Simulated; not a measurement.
# TmS, r2SCANh: a self-consistent calculation at fixed positions

Program: an electronic-structure code (development build), plane waves with its own PAW datasets. The cell is a known structure type with other elements put in, at an estimated volume. It was generated, and needn't be a real material.

## Input

Lengths are in Å, energies in eV and positions fractional. Keys for the starting density, mixing and convergence are left out.

```yaml
crystal:
  lattice:
    - [0.0, 2.692456, 2.692456]
    - [2.692456, 0.0, 2.692456]
    - [2.692456, 2.692456, 0.0]
  atoms:
    - { symbol: Tm, position: [0.0, 0.0, 0.0], spin: 2.0 }
    - { symbol: S, position: [0.5, 0.5, 0.5] }
kpoints:
  mp_grid: { grid: [4, 4, 4], shift: [0, 0, 0] }
magnetization:
  spin_polarized: true
scf:
  occupations: { method: fermi_dirac }
hamiltonian:
  pseudopotentials: { kind: paw }
  xc: r2scanh
basis:
  ecutwfc: 500
```

## Result

The hybrid ran on the mesh above. Its free energy and density were then corrected to a 6×6×6 mesh, by adding the change that an r2SCAN run showed between the two meshes.

- Free energy: -13831.1010 eV per cell, -6915.5505 eV per atom (its zero depends on the PAW datasets)
- Valence electrons: 29
- Spin: collinear
- Total spin moment of the cell: about 1.3 μB

Electrons near each atom are the smooth valence density's integral over a sphere (radii in Å: Tm 1.40, S 1.32). The spheres may overlap, only waves up to 11 Å⁻¹ are summed, and the values aren't ionic charges. The spin moments are the program's own, from other spheres that don't overlap.

| Atom | Electrons | Spin moment, μB |
|---|---|---|
| Tm 1 | 21.03 | 1.35 |
| S 2 | 5.64 | -0.01 |

Long-wave Fourier components of the smooth valence density, as its integral over the cell times exp(-iG·r), in electrons:

| h k l | d, Å | Re | Im |
|---|---|---|---|
| 0 0 1 | 3.109 | 13.2 | 0.00 |
| 0 1 0 | 3.109 | 13.2 | 0.00 |
| 1 0 0 | 3.109 | 13.2 | 0.00 |
| 1 1 1 | 3.109 | 13.2 | 0.00 |
| 0 1 1 | 2.692 | 17.0 | 0.00 |
| 1 0 1 | 2.692 | 17.0 | 0.00 |
| 1 1 0 | 2.692 | 17.0 | 0.00 |
| 1 1 2 | 1.904 | 11.7 | 0.00 |
| 1 2 1 | 1.904 | 11.7 | 0.00 |
| 1 -1 0 | 1.904 | 11.7 | 0.00 |
| 2 1 1 | 1.904 | 11.7 | 0.00 |
| 0 1 -1 | 1.904 | 11.7 | 0.00 |
| 1 0 -1 | 1.904 | 11.7 | 0.00 |
| 0 1 2 | 1.624 | 9.07 | 0.00 |

This state isn't known to be the ground state. A hybrid can settle in a wrong state on a partly filled d or f shell, so these values are doubtful.
